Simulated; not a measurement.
# IrS2Sn2Mn2Co4, a composed functional: a self-consistent calculation at fixed positions

Program: an electronic-structure code (development build), plane waves with its own PAW datasets. The cell is a stack of two films. It was generated, and needn't be a real material.

## Input

Lengths are in Å, energies in eV and positions fractional. Keys for the starting density, mixing and convergence are left out.

```yaml
crystal:
  lattice:
    - [4.168297, 0.107861, -0.038344]
    - [1.990738, -3.610796, 0.157911]
    - [-0.097464, -0.519741, 10.37717]
  atoms:
    - { symbol: Ir, position: [0.844741, 0.754433, 0.161954] }
    - { symbol: S, position: [0.145123, 0.085589, 0.242312] }
    - { symbol: S, position: [0.482449, 0.424603, 0.084962] }
    - { symbol: Sn, position: [0.884118, 0.888879, 0.363842] }
    - { symbol: Sn, position: [0.240175, 0.202152, 0.696752] }
    - { symbol: Mn, position: [0.554426, 0.556804, 0.531669] }
    - { symbol: Mn, position: [0.899349, 0.881112, 0.863429] }
    - { symbol: Co, position: [0.887545, 0.87759, 0.620896] }
    - { symbol: Co, position: [0.220771, 0.209282, 0.938704] }
    - { symbol: Co, position: [0.229181, 0.201337, 0.461683] }
    - { symbol: Co, position: [0.559218, 0.544365, 0.777179] }
kpoints:
  mp_grid: { grid: [5, 5, 2], shift: [0.5, 0.0, 0.0] }
magnetization:
  spin_polarized: false
scf:
  occupations: { method: fermi_dirac }
  lower_state_search: "off"
hamiltonian:
  pseudopotentials: { kind: paw }
  xc: { exchange: rpbe, correlation: pbe }
basis:
  ecutwfc: 420
```

## Result

- Free energy: -54147.7331 eV per cell, -4922.5212 eV per atom (its zero depends on the PAW datasets)
- Energy extrapolated to zero smearing: -54147.3604 eV per cell
- Valence electrons: 155
- k-points at the start of the run: 26
- Spin: not polarised

Electrons near each atom are the smooth valence density's integral over a sphere (radii in Å: Ir 1.40, S 1.32, Sn 1.40, Mn 1.40, Co 1.39). The spheres may overlap, only waves up to 11 Å⁻¹ are summed, and the values aren't ionic charges.

| Atom | Electrons |
|---|---|
| Ir 1 | 16.26 |
| S 2 | 5.87 |
| S 3 | 5.34 |
| Sn 4 | 13.24 |
| Sn 5 | 12.77 |
| Mn 6 | 14.63 |
| Mn 7 | 14.51 |
| Co 8 | 16.92 |
| Co 9 | 16.61 |
| Co 10 | 17.00 |
| Co 11 | 16.79 |

Long-wave Fourier components of the smooth valence density, as its integral over the cell times exp(-iG·r), in electrons:

| h k l | d, Å | Re | Im |
|---|---|---|---|
| 0 0 1 | 10.339 | -14.1 | 24.1 |
| 0 0 2 | 5.170 | 1.92 | 2.69 |
| 1 0 0 | 3.697 | 13.4 | 0.99 |
| 0 1 0 | 3.648 | 12.2 | 4.33 |
| 1 0 -1 | 3.552 | -0.34 | 9.93 |
| 0 1 1 | 3.550 | 3.30 | -6.98 |
| 1 1 0 | 3.541 | -15.1 | 8.76 |
| 0 0 3 | 3.446 | -17.8 | 3.51 |
| 1 0 1 | 3.414 | 6.91 | -10.9 |
| 1 1 1 | 3.386 | -0.28 | 13.4 |
| 0 1 -1 | 3.339 | -6.62 | 4.73 |
| 1 1 -1 | 3.315 | -11.7 | -6.75 |
| 0 1 2 | 3.128 | 15.1 | -9.90 |
| 1 0 -2 | 3.100 | -15.5 | -21.9 |

This state isn't known to be the ground state.
